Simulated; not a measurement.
# Ba5Co2Au4O2, r2SCAN: a self-consistent calculation at fixed positions

Program: an electronic-structure code (development build), plane waves with its own PAW datasets. The cell is a known structure type with other elements put in, at an estimated volume. It was generated, and needn't be a real material.

## Input

Lengths are in Å, energies in eV and positions fractional. Keys for the starting density, mixing and convergence are left out.

```yaml
crystal:
  lattice:
    - [0.0, 4.60979061, 0.0]
    - [8.06682978, -2.3048953, 0.0]
    - [-0.32286063, 2.3048953, -8.43389888]
  atoms:
    - { symbol: Ba, position: [0.02659, 0.3501, 0.29692] }
    - { symbol: Ba, position: [0.97341, 0.6499, 0.70308] }
    - { symbol: Ba, position: [0.2997, 0.94944, 0.35004] }
    - { symbol: Ba, position: [0.7003, 0.05056, 0.64996] }
    - { symbol: Ba, position: [0.0, 0.0, 0.0] }
    - { symbol: Co, position: [0.26114, 0.39981, 0.87753] }
    - { symbol: Co, position: [0.73886, 0.60019, 0.12247] }
    - { symbol: Au, position: [0.36548, 0.72058, 0.98962] }
    - { symbol: Au, position: [0.63452, 0.27942, 0.01038] }
    - { symbol: Au, position: [0.39272, 0.35212, 0.56668] }
    - { symbol: Au, position: [0.60728, 0.64788, 0.43332] }
    - { symbol: O, position: [0.1297, 0.9462, 0.6868] }
    - { symbol: O, position: [0.8703, 0.0538, 0.3132] }
kpoints:
  mp_grid: { grid: [4, 3, 2], shift: [0.5, 0.5, 0.5] }
magnetization:
  spin_polarized: false
scf:
  occupations: { method: gaussian, width: 0.012 }
  lower_state_search: "off"
hamiltonian:
  pseudopotentials: { kind: paw }
  xc: r2scan
basis:
  ecutwfc: 500
```

## Result

- Free energy: -93881.5468 eV per cell, -7221.6574 eV per atom (its zero depends on the PAW datasets)
- Energy extrapolated to zero smearing: -93881.5455 eV per cell
- Valence electrons: 172
- k-points at the start of the run: 12
- Spin: not polarised

Electrons near each atom are the smooth valence density's integral over a sphere (radii in Å: Ba 1.40, Co 1.39, Au 1.40, O 0.95). The spheres may overlap, only waves up to 11 Å⁻¹ are summed, and the values aren't ionic charges.

| Atom | Electrons |
|---|---|
| Ba 1 | 7.44 |
| Ba 2 | 7.44 |
| Ba 3 | 7.44 |
| Ba 4 | 7.44 |
| Ba 5 | 7.44 |
| Co 6 | 16.24 |
| Co 7 | 16.24 |
| Au 8 | 17.89 |
| Au 9 | 17.89 |
| Au 10 | 17.94 |
| Au 11 | 17.94 |
| O 12 | 5.70 |
| O 13 | 5.70 |

Long-wave Fourier components of the smooth valence density, as its integral over the cell times exp(-iG·r), in electrons:

| h k l | d, Å | Re | Im |
|---|---|---|---|
| 0 0 1 | 8.434 | 15.5 | 0.00 |
| 0 1 0 | 8.061 | -28.4 | 0.00 |
| 0 1 -1 | 5.942 | -19.1 | 0.00 |
| 0 1 1 | 5.719 | 1.88 | 0.00 |
| 1 0 0 | 4.298 | -24.5 | 0.00 |
| 1 -1 1 | 4.298 | -24.4 | 0.00 |
| 1 0 1 | 4.276 | 27.7 | 0.00 |
| 1 -1 0 | 4.276 | 27.7 | 0.00 |
| 0 0 2 | 4.217 | 35.4 | 0.00 |
| 0 2 0 | 4.030 | -7.72 | 0.00 |
| 0 1 -2 | 3.797 | -17.1 | 0.00 |
| 0 2 -1 | 3.692 | 6.74 | 0.00 |
| 0 1 2 | 3.679 | -16.6 | 0.00 |
| 0 2 1 | 3.584 | -35.3 | 0.00 |

This state isn't known to be the ground state.
